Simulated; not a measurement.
# Ir6O8, a composed functional: a self-consistent calculation at fixed positions

Program: an electronic-structure code (development build), plane waves with its own PAW datasets. The cell is a known structure type with other elements put in, at an estimated volume. It was generated, and needn't be a real material.

## Input

Lengths are in Å, energies in eV and positions fractional. Keys for the starting density, mixing and convergence are left out.

```yaml
crystal:
  lattice:
    - [0.0, 4.297263, 4.297263]
    - [4.297263, 0.0, 4.297263]
    - [4.297263, 4.297263, 0.0]
  atoms:
    - { symbol: Ir, position: [0.125, 0.125, 0.125] }
    - { symbol: Ir, position: [0.875, 0.875, 0.875] }
    - { symbol: Ir, position: [0.5, 0.5, 0.5] }
    - { symbol: Ir, position: [0.0, 0.5, 0.5] }
    - { symbol: Ir, position: [0.5, 0.5, 0.0] }
    - { symbol: Ir, position: [0.5, 0.0, 0.5] }
    - { symbol: O, position: [0.2629, 0.2629, 0.2629] }
    - { symbol: O, position: [0.2887, 0.7371, 0.7371] }
    - { symbol: O, position: [0.2629, 0.2629, 0.7113] }
    - { symbol: O, position: [0.7371, 0.2887, 0.7371] }
    - { symbol: O, position: [0.7113, 0.2629, 0.2629] }
    - { symbol: O, position: [0.7371, 0.7371, 0.7371] }
    - { symbol: O, position: [0.2629, 0.7113, 0.2629] }
    - { symbol: O, position: [0.7371, 0.7371, 0.2887] }
kpoints:
  mp_grid: { grid: [4, 4, 4], shift: [0.0, 0.0, 0.0] }
magnetization:
  spin_polarized: false
scf:
  occupations: { method: fermi_dirac }
  lower_state_search: "off"
hamiltonian:
  pseudopotentials: { kind: paw }
  xc: { exchange: rpw86, correlation: lda }
basis:
  ecutwfc: 420
```

## Result

- Free energy: -77240.0423 eV per cell, -5517.1459 eV per atom (its zero depends on the PAW datasets)
- Energy extrapolated to zero smearing: -77239.9001 eV per cell
- Valence electrons: 150
- k-points at the start of the run: 8
- Spin: not polarised

Electrons near each atom are the smooth valence density's integral over a sphere (radii in Å: Ir 1.40, O 0.95). The spheres may overlap, only waves up to 11 Å⁻¹ are summed, and the values aren't ionic charges.

| Atom | Electrons |
|---|---|
| Ir 1 | 15.95 |
| Ir 2 | 15.95 |
| Ir 3 | 16.43 |
| Ir 4 | 16.43 |
| Ir 5 | 16.43 |
| Ir 6 | 16.43 |
| O 7 | 5.82 |
| O 8 | 5.82 |
| O 9 | 5.82 |
| O 10 | 5.82 |
| O 11 | 5.82 |
| O 12 | 5.82 |
| O 13 | 5.82 |
| O 14 | 5.82 |

Long-wave Fourier components of the smooth valence density, as its integral over the cell times exp(-iG·r), in electrons:

| h k l | d, Å | Re | Im |
|---|---|---|---|
| 0 0 1 | 4.962 | -13.1 | 0.00 |
| 0 1 0 | 4.962 | -13.1 | 0.00 |
| 1 0 0 | 4.962 | -13.1 | 0.00 |
| 1 1 1 | 4.962 | 13.1 | 0.00 |
| 0 1 -1 | 3.039 | 20.9 | 0.00 |
| 1 0 -1 | 3.039 | 20.9 | 0.00 |
| 1 1 2 | 3.039 | -20.9 | 0.00 |
| 1 -1 0 | 3.039 | 20.9 | 0.00 |
| 1 2 1 | 3.039 | -20.9 | 0.00 |
| 2 1 1 | 3.039 | -20.9 | 0.00 |
| 0 1 2 | 2.591 | -27.7 | 0.00 |
| 0 2 1 | 2.591 | -27.7 | 0.00 |
| 1 0 2 | 2.591 | -27.7 | 0.00 |
| 1 1 -1 | 2.591 | 27.7 | 0.00 |

This state isn't known to be the ground state.
